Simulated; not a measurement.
# CBrH3, revPBE: a self-consistent calculation at fixed positions

Program: an electronic-structure code (development build), plane waves with its own PAW datasets. The system is an isolated atom, molecule or cluster in a periodic box.

## Input

Lengths are in Å, energies in eV and positions fractional. Keys for the starting density, mixing and convergence are left out.

```yaml
crystal:
  lattice:
    - [9.760029, 0.0, 0.0]
    - [0.0, 10.416115, 0.0]
    - [0.0, 0.0, 10.13003]
  atoms:
    - { symbol: C, position: [0.495977525, 0.542655899, 0.498433476] }
    - { symbol: Br, position: [0.446445719, 0.389997382, 0.401011375] }
    - { symbol: H, position: [0.416213653, 0.610002618, 0.491975672] }
    - { symbol: H, position: [0.583786347, 0.584097235, 0.451110748] }
    - { symbol: H, position: [0.517865248, 0.517142259, 0.598988625] }
kpoints:
  mp_grid: { grid: [1, 1, 1], shift: [0.0, 0.0, 0.0] }
magnetization:
  spin_polarized: false
scf:
  occupations: { method: gaussian, width: 0.0209 }
  lower_state_search: "off"
hamiltonian:
  pseudopotentials: { kind: paw }
  xc: revpbe
basis:
  ecutwfc: 420
```

## Result

- Free energy: -3088.4359 eV per cell, -617.6872 eV per atom (its zero depends on the PAW datasets)
- Energy extrapolated to zero smearing: -3088.4359 eV per cell
- Valence electrons: 14
- k-points at the start of the run: 1
- Spin: not polarised

Electrons near each atom are the smooth valence density's integral over a sphere (radii in Å: C 1.06, Br 1.40, H 0.66). The spheres may overlap, only waves up to 11 Å⁻¹ are summed, and the values aren't ionic charges.

| Atom | Electrons |
|---|---|
| C 1 | 4.50 |
| Br 2 | 6.19 |
| H 3 | 0.93 |
| H 4 | 0.90 |
| H 5 | 0.90 |

Long-wave Fourier components of the smooth valence density, as its integral over the cell times exp(-iG·r), in electrons:

| h k l | d, Å | Re | Im |
|---|---|---|---|
| 0 1 0 | 10.416 | -11.2 | -2.08 |
| 0 0 1 | 10.130 | -11.7 | -3.66 |
| 1 0 0 | 9.760 | -12.4 | -2.15 |
| 0 1 1 | 7.262 | 7.31 | 3.72 |
| 0 1 -1 | 7.262 | 11.6 | -1.40 |
| 1 1 0 | 7.122 | 8.83 | 3.22 |
| 1 -1 0 | 7.122 | 11.2 | -0.20 |
| 1 0 1 | 7.029 | 9.34 | 4.74 |
| 1 0 -1 | 7.029 | 11.5 | -1.45 |
| 1 1 1 | 5.826 | -4.95 | -3.53 |
| 1 1 -1 | 5.826 | -10.3 | -0.61 |
| 1 -1 1 | 5.826 | -10.4 | -3.07 |
| 1 -1 -1 | 5.826 | -8.31 | 2.62 |
| 0 2 0 | 5.208 | 5.24 | 1.78 |

This state isn't known to be the ground state.
